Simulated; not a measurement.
# Ca8Si8Mg8, a composed functional: a self-consistent calculation at fixed positions

Program: an electronic-structure code (development build), plane waves with its own PAW datasets. The cell is strained, with displaced atoms. It was generated, and needn't be a real material.

## Input

Lengths are in Å, energies in eV and positions fractional. Keys for the starting density, mixing and convergence are left out.

```yaml
crystal:
  lattice:
    - [7.67567, 4.507263, 0.020507]
    - [-7.665842, 4.490668, -0.014647]
    - [0.019552, 0.005503, 8.523283]
  atoms:
    - { symbol: Ca, position: [0.135172, 0.114378, 0.689818] }
    - { symbol: Ca, position: [0.617604, 0.582107, 0.684032] }
    - { symbol: Ca, position: [0.614686, 0.125552, 0.191032] }
    - { symbol: Ca, position: [0.089192, 0.627815, 0.156613] }
    - { symbol: Ca, position: [0.913816, 0.346495, 0.833493] }
    - { symbol: Ca, position: [0.377241, 0.873775, 0.823925] }
    - { symbol: Ca, position: [0.362853, 0.383213, 0.292118] }
    - { symbol: Ca, position: [0.87344, 0.893768, 0.337796] }
    - { symbol: Si, position: [0.745607, 0.502412, 0.388412] }
    - { symbol: Si, position: [0.280929, 0.017108, 0.380455] }
    - { symbol: Si, position: [0.508188, 0.293651, 0.879065] }
    - { symbol: Si, position: [0.999273, 0.78223, 0.877738] }
    - { symbol: Si, position: [0.021047, 0.245434, 0.103949] }
    - { symbol: Si, position: [0.512276, 0.748107, 0.109112] }
    - { symbol: Si, position: [0.761592, 0.03804, 0.61798] }
    - { symbol: Si, position: [0.240905, 0.5122, 0.63664] }
    - { symbol: Mg, position: [0.160906, 0.03605, 0.07946] }
    - { symbol: Mg, position: [0.712039, 0.545414, 0.059834] }
    - { symbol: Mg, position: [0.564757, 0.196106, 0.563449] }
    - { symbol: Mg, position: [0.0246, 0.693004, 0.565418] }
    - { symbol: Mg, position: [0.966806, 0.317835, 0.463007] }
    - { symbol: Mg, position: [0.452978, 0.766089, 0.440776] }
    - { symbol: Mg, position: [0.304728, 0.465652, 0.961781] }
    - { symbol: Mg, position: [0.789722, 0.940434, 0.888781] }
kpoints:
  mp_grid: { grid: [3, 3, 2], shift: [0.5, 0.5, 0.5] }
magnetization:
  spin_polarized: false
scf:
  occupations: { method: fermi_dirac }
  lower_state_search: "off"
hamiltonian:
  pseudopotentials: { kind: paw }
  xc:
    exchange: { pbe: { weight: 1.0, kappa: 0.479, mu: 0.2447 } }
    correlation: pbe
basis:
  ecutwfc: 420
```

## Result

- Free energy: -35018.3703 eV per cell, -1459.0988 eV per atom (its zero depends on the PAW datasets)
- Energy extrapolated to zero smearing: -35018.3170 eV per cell
- Valence electrons: 192
- k-points at the start of the run: 9
- Spin: not polarised

Electrons near each atom are the smooth valence density's integral over a sphere (radii in Å: Ca 1.40, Si 1.40, Mg 1.40). The spheres may overlap, only waves up to 11 Å⁻¹ are summed, and the values aren't ionic charges.

| Atom | Electrons |
|---|---|
| Ca 1 | 8.44 |
| Ca 2 | 8.48 |
| Ca 3 | 8.39 |
| Ca 4 | 8.41 |
| Ca 5 | 8.51 |
| Ca 6 | 8.40 |
| Ca 7 | 8.44 |
| Ca 8 | 8.41 |
| Si 9 | 3.17 |
| Si 10 | 3.11 |
| Si 11 | 3.15 |
| Si 12 | 3.22 |
| Si 13 | 3.23 |
| Si 14 | 3.15 |
| Si 15 | 3.27 |
| Si 16 | 3.19 |
| Mg 17 | 8.97 |
| Mg 18 | 8.95 |
| Mg 19 | 8.93 |
| Mg 20 | 8.89 |
| Mg 21 | 8.95 |
| Mg 22 | 8.85 |
| Mg 23 | 9.04 |
| Mg 24 | 8.97 |

Long-wave Fourier components of the smooth valence density, as the integral over the cell of the density times exp(-iG·r), in electrons:

| h k l | d, Å | Re | Im |
|---|---|---|---|
| 0 0 1 | 8.523 | 1.39 | 3.27 |
| 1 0 0 | 7.769 | 4.24 | 1.35 |
| 0 1 0 | 7.754 | -3.08 | -1.00 |
| 1 -1 0 | 7.671 | 3.44 | 2.17 |
| 1 0 1 | 5.751 | -1.42 | -2.12 |
| 0 1 -1 | 5.739 | -1.98 | -1.10 |
| 0 1 1 | 5.732 | -1.55 | 3.11 |
| 1 0 -1 | 5.732 | 4.30 | -6.18 |
| 1 -1 1 | 5.715 | 7.56 | -1.08 |
| 1 -1 -1 | 5.689 | 13.9 | 1.63 |
| 1 1 0 | 4.499 | 2.48 | 0.45 |
| 2 -1 0 | 4.450 | 3.17 | -3.84 |
| 1 -2 0 | 4.442 | -2.17 | -2.80 |
| 0 0 2 | 4.262 | 9.99 | -2.82 |

This state isn't known to be the ground state.
